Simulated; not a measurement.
# C5NH4, LC-ωPBE: a self-consistent calculation at fixed positions

Program: an electronic-structure code (development build), plane waves with its own PAW datasets. The system is an isolated atom, molecule or cluster in a periodic box.

## Input

Lengths are in Å, energies in eV and positions fractional. Keys for the starting density, mixing and convergence are left out.

```yaml
crystal:
  lattice:
    - [10.763579, 0.0, 0.0]
    - [0.0, 9.709619, 0.0]
    - [0.0, 0.0, 12.270564]
  atoms:
    - { symbol: C, position: [0.563817617, 0.456558311, 0.410128426], spin: 0.0 }
    - { symbol: C, position: [0.443445483, 0.505475138, 0.400868482], spin: 0.0 }
    - { symbol: C, position: [0.377444063, 0.546115633, 0.494358585], spin: 1.0 }
    - { symbol: C, position: [0.439276344, 0.542292667, 0.594736056], spin: 0.0 }
    - { symbol: C, position: [0.561339343, 0.495745366, 0.601624931], spin: 0.0 }
    - { symbol: "N", position: [0.622555937, 0.454988223, 0.509572856], spin: 0.0 }
    - { symbol: H, position: [0.616518926, 0.423810719, 0.339612578], spin: 0.0 }
    - { symbol: H, position: [0.399400632, 0.50444855, 0.323034771], spin: 0.0 }
    - { symbol: H, position: [0.392424508, 0.576189281, 0.667561026], spin: 0.0 }
    - { symbol: H, position: [0.608557689, 0.49143341, 0.676965229], spin: 0.0 }
kpoints:
  mp_grid: { grid: [1, 1, 1], shift: [0, 0, 0] }
magnetization:
  spin_polarized: true
scf:
  occupations: { method: fermi_dirac }
hamiltonian:
  pseudopotentials: { kind: paw }
  xc: lc_wpbe
basis:
  ecutwfc: 420
```

## Result

- Free energy: -1702.2587 eV per cell, -170.2259 eV per atom (its zero depends on the PAW datasets)
- Valence electrons: 29
- k-points at the start of the run: 1
- Spin: collinear
- Total spin moment of the cell: about 1.0 μB

Electrons near each atom are the smooth valence density's integral over a sphere (radii in Å: C 1.06, N 1.02, H 0.66). The spheres may overlap, only waves up to 11 Å⁻¹ are summed, and the values aren't ionic charges. The spin moments are the program's own, from other spheres that don't overlap.

| Atom | Electrons | Spin moment, μB |
|---|---|---|
| C 1 | 4.75 | 0.02 |
| C 2 | 4.72 | -0.01 |
| C 3 | 4.21 | 0.35 |
| C 4 | 4.70 | -0.01 |
| C 5 | 4.79 | 0.02 |
| N 6 | 5.37 | -0.03 |
| H 7 | 0.88 | 0.00 |
| H 8 | 0.90 | 0.01 |
| H 9 | 0.89 | 0.01 |
| H 10 | 0.92 | 0.00 |

Long-wave Fourier components of the smooth valence density, as its integral over the cell times exp(-iG·r), in electrons:

| h k l | d, Å | Re | Im |
|---|---|---|---|
| 0 0 1 | 12.271 | -23.5 | 0.34 |
| 1 0 0 | 10.764 | -23.3 | 1.06 |
| 0 1 0 | 9.710 | -26.6 | -0.33 |
| 1 0 1 | 8.092 | 18.4 | -1.29 |
| 1 0 -1 | 8.092 | 19.0 | -0.79 |
| 0 1 1 | 7.614 | 20.1 | 0.05 |
| 0 1 -1 | 7.614 | 23.0 | 0.67 |
| 1 1 0 | 7.210 | 24.5 | -0.82 |
| 1 -1 0 | 7.210 | 18.4 | -1.18 |
| 1 1 1 | 6.216 | -18.2 | 1.03 |
| 1 1 -1 | 6.216 | -21.4 | 0.50 |
| 1 -1 1 | 6.216 | -15.4 | 1.38 |
| 1 -1 -1 | 6.216 | -13.9 | 1.00 |
| 0 0 2 | 6.135 | 11.3 | -0.41 |

This state isn't known to be the ground state.
